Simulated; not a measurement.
# AgTl2Cl6, r2SCAN: a self-consistent calculation at fixed positions

Program: an electronic-structure code (development build), plane waves with its own PAW datasets. The cell is a known structure type with other elements put in, then strained and with its atoms displaced. It was generated, and needn't be a real material.

## Input

Lengths are in Å, energies in eV and positions fractional. Keys for the starting density, mixing and convergence are left out.

```yaml
crystal:
  lattice:
    - [0.219459, 4.863593, 4.993242]
    - [4.848465, 0.113167, 5.099534]
    - [5.038725, 5.160146, -0.077093]
  atoms:
    - { symbol: Ag, position: [0.991941, 0.999975, 0.99173] }
    - { symbol: Tl, position: [0.236875, 0.256535, 0.254065] }
    - { symbol: Tl, position: [0.709293, 0.76933, 0.758365] }
    - { symbol: Cl, position: [0.735298, 0.222306, 0.278431] }
    - { symbol: Cl, position: [0.241151, 0.761179, 0.253709] }
    - { symbol: Cl, position: [0.232753, 0.75355, 0.740669] }
    - { symbol: Cl, position: [0.737453, 0.268964, 0.747652] }
    - { symbol: Cl, position: [0.214858, 0.248265, 0.783931] }
    - { symbol: Cl, position: [0.727543, 0.771325, 0.270625] }
kpoints:
  mp_grid: { grid: [4, 3, 3], shift: [0.0, 0.5, 0.5] }
magnetization:
  spin_polarized: false
scf:
  occupations: { method: fermi_dirac }
  lower_state_search: "off"
hamiltonian:
  pseudopotentials: { kind: paw }
  xc: r2scan
basis:
  ecutwfc: 500
```

## Result

- Free energy: -37028.1889 eV per cell, -4114.2432 eV per atom (its zero depends on the PAW datasets)
- Energy extrapolated to zero smearing: -37028.1144 eV per cell
- Valence electrons: 87
- k-points at the start of the run: 19
- Spin: not polarised

Electrons near each atom are the smooth valence density's integral over a sphere (radii in Å: Ag 1.40, Tl 1.40, Cl 1.28). The spheres may overlap, only waves up to 11 Å⁻¹ are summed, and the values aren't ionic charges.

| Atom | Electrons |
|---|---|
| Ag 1 | 18.02 |
| Tl 2 | 11.08 |
| Tl 3 | 11.09 |
| Cl 4 | 6.10 |
| Cl 5 | 6.09 |
| Cl 6 | 6.12 |
| Cl 7 | 6.11 |
| Cl 8 | 6.14 |
| Cl 9 | 6.11 |

Long-wave Fourier components of the smooth valence density, as its integral over the cell times exp(-iG·r), in electrons:

| h k l | d, Å | Re | Im |
|---|---|---|---|
| 0 0 1 | 5.939 | 15.9 | 0.82 |
| 1 1 1 | 5.823 | 17.7 | 1.64 |
| 0 1 0 | 5.631 | 19.0 | 0.00 |
| 1 0 0 | 5.477 | 15.0 | 0.63 |
| 1 1 0 | 5.082 | 6.97 | -0.64 |
| 1 0 1 | 4.940 | 6.95 | -1.07 |
| 0 1 1 | 4.821 | 6.68 | -0.52 |
| 0 1 -1 | 3.610 | 21.3 | -0.45 |
| 1 1 2 | 3.604 | 21.2 | 0.25 |
| 1 2 1 | 3.512 | 21.4 | -0.82 |
| 1 0 -1 | 3.483 | 21.3 | -0.40 |
| 2 1 1 | 3.479 | 20.3 | 5.90 |
| 1 -1 0 | 3.314 | 19.8 | 4.80 |
| 1 1 -1 | 3.091 | 9.15 | -0.84 |

This state isn't known to be the ground state.
